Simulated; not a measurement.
# Au4Tm2In2, r2SCAN +U: a self-consistent calculation at fixed positions

Program: an electronic-structure code (development build), plane waves with its own PAW datasets. The cell matches entry 1510433 of the Crystallography Open Database, at 1.001 times its volume per atom.

## Input

Lengths are in Å, energies in eV and positions fractional. Keys for the starting density, mixing and convergence are left out.

```yaml
crystal:
  lattice:
    - [0.0, 3.42948131, 3.42948131]
    - [6.85896262, 0.0, 6.85896262]
    - [3.42948131, 3.42948131, 0.0]
  atoms:
    - { symbol: Au, position: [0.25, 0.125, 0.25] }
    - { symbol: Au, position: [0.25, 0.625, 0.25] }
    - { symbol: Au, position: [0.75, 0.375, 0.75] }
    - { symbol: Au, position: [0.75, 0.875, 0.75] }
    - { symbol: Tm, position: [0.5, 0.25, 0.5], spin: 2.0 }
    - { symbol: Tm, position: [0.5, 0.75, 0.5], spin: -2.0 }
    - { symbol: In, position: [0.0, 0.0, 0.0] }
    - { symbol: In, position: [0.0, 0.5, 0.0] }
kpoints:
  mp_grid: { grid: [5, 3, 5], shift: [0.0, 0.5, 0.0] }
magnetization:
  spin_polarized: true
scf:
  occupations: { method: gaussian, width: 0.0518 }
hamiltonian:
  pseudopotentials: { kind: paw }
  xc: r2scan
  hubbard:
    projectors: all-electron-ortho-atomic
    sites: [{ species: Tm, l: f, u: 7.7, j: 0.59 }]
basis:
  ecutwfc: 500
```

## Result

- Free energy: -89728.7535 eV per cell, -11216.0942 eV per atom (its zero depends on the PAW datasets)
- Energy extrapolated to zero smearing: -89728.7517 eV per cell
- Valence electrons: 148
- k-points at the start of the run: 38 (the crystal's symmetry wasn't imposed)
- Spin: collinear
- Total spin moment of the cell: about 0.0 μB

Electrons near each atom are the smooth valence density's integral over a sphere (radii in Å: Au 1.40, Tm 1.40, In 1.40). The spheres may overlap, only waves up to 11 Å⁻¹ are summed, and the values aren't ionic charges. The spin moments are the program's own, from other spheres that don't overlap.

| Atom | Electrons | Spin moment, μB |
|---|---|---|
| Au 1 | 17.95 | 0.00 |
| Au 2 | 17.95 | 0.00 |
| Au 3 | 17.95 | 0.00 |
| Au 4 | 17.95 | 0.00 |
| Tm 5 | 20.74 | 2.04 |
| Tm 6 | 20.74 | -2.04 |
| In 7 | 11.50 | 0.00 |
| In 8 | 11.50 | 0.00 |

Long-wave Fourier components of the smooth valence density, as its integral over the cell times exp(-iG·r), in electrons:

| h k l | d, Å | Re | Im |
|---|---|---|---|
| 0 0 1 | 3.960 | -17.2 | 0.00 |
| 0 2 0 | 3.960 | -17.2 | 0.00 |
| 1 0 0 | 3.960 | -17.2 | 0.00 |
| 1 2 1 | 3.960 | -17.2 | 0.00 |
| 0 2 1 | 3.429 | -2.04 | 0.00 |
| 1 0 1 | 3.429 | -2.04 | 0.00 |
| 1 2 0 | 3.429 | -2.04 | 0.00 |
| 0 2 -1 | 2.425 | 76.4 | 0.00 |
| 1 0 -1 | 2.425 | 76.4 | 0.00 |
| 1 2 2 | 2.425 | 76.4 | 0.00 |
| 1 -2 0 | 2.425 | 76.4 | 0.00 |
| 1 4 1 | 2.425 | 76.4 | 0.00 |
| 2 2 1 | 2.425 | 76.4 | 0.00 |
| 0 2 2 | 2.068 | -13.6 | 0.00 |

This state isn't known to be the ground state. An open f shell has many self-consistent states, and a run often ends in a higher one.
